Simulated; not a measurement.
# H2, HSE06: a self-consistent calculation at fixed positions

Program: an electronic-structure code (development build), plane waves with its own PAW datasets. The cell is a known structure type with other elements put in, at an estimated volume. It was generated, and needn't be a real material.

## Input

Lengths are in Å, energies in eV and positions fractional. Keys for the starting density, mixing and convergence are left out.

```yaml
crystal:
  lattice:
    - [0.0, 2.440473, 0.0]
    - [2.772616, -1.220236, 0.0]
    - [0.0, 0.0, -11.482005]
  atoms:
    - { symbol: H, position: [0.829, 0.658, 0.75] }
    - { symbol: H, position: [0.171, 0.342, 0.25] }
kpoints:
  mp_grid: { grid: [5, 4, 1], shift: [0, 0, 0] }
magnetization:
  spin_polarized: false
scf:
  occupations: { method: gaussian, width: 0.0132 }
hamiltonian:
  pseudopotentials: { kind: paw }
  xc: hse06
basis:
  ecutwfc: 420
```

## Result

The hybrid ran on the mesh above. Its free energy and density were then corrected to a 8×6×2 mesh, by adding the change that a PBE run showed between the two meshes.

- Free energy: -26.2042 eV per cell, -13.1021 eV per atom (its zero depends on the PAW datasets)
- Valence electrons: 2
- k-points at the start of the run: 11
- Spin: not polarised

Electrons near each atom are the smooth valence density's integral over a sphere (radii in Å: H 0.66). The spheres may overlap, only waves up to 11 Å⁻¹ are summed, and the values aren't ionic charges.

| Atom | Electrons |
|---|---|
| H 1 | 0.37 |
| H 2 | 0.37 |

Long-wave Fourier components of the smooth valence density, as its integral over the cell times exp(-iG·r), in electrons:

| h k l | d, Å | Re | Im |
|---|---|---|---|
| 0 0 2 | 5.741 | -1.63 | 0.00 |
| 0 0 4 | 2.870 | 0.99 | 0.00 |
| 0 1 0 | 2.773 | -0.51 | 0.00 |
| 0 1 1 | 2.695 | -0.75 | 0.00 |
| 0 1 -1 | 2.695 | 0.75 | 0.00 |
| 0 1 2 | 2.497 | 0.44 | 0.00 |
| 0 1 -2 | 2.497 | 0.44 | 0.00 |
| 0 1 3 | 2.245 | 0.58 | 0.00 |
| 0 1 -3 | 2.245 | -0.58 | 0.00 |
| 1 -1 0 | 2.234 | 0.29 | 0.00 |
| 1 0 0 | 2.234 | 0.28 | 0.00 |
| 1 -1 1 | 2.193 | 0.52 | 0.00 |
| 1 -1 -1 | 2.193 | -0.52 | 0.00 |
| 1 0 1 | 2.193 | -0.51 | 0.00 |

This state isn't known to be the ground state.
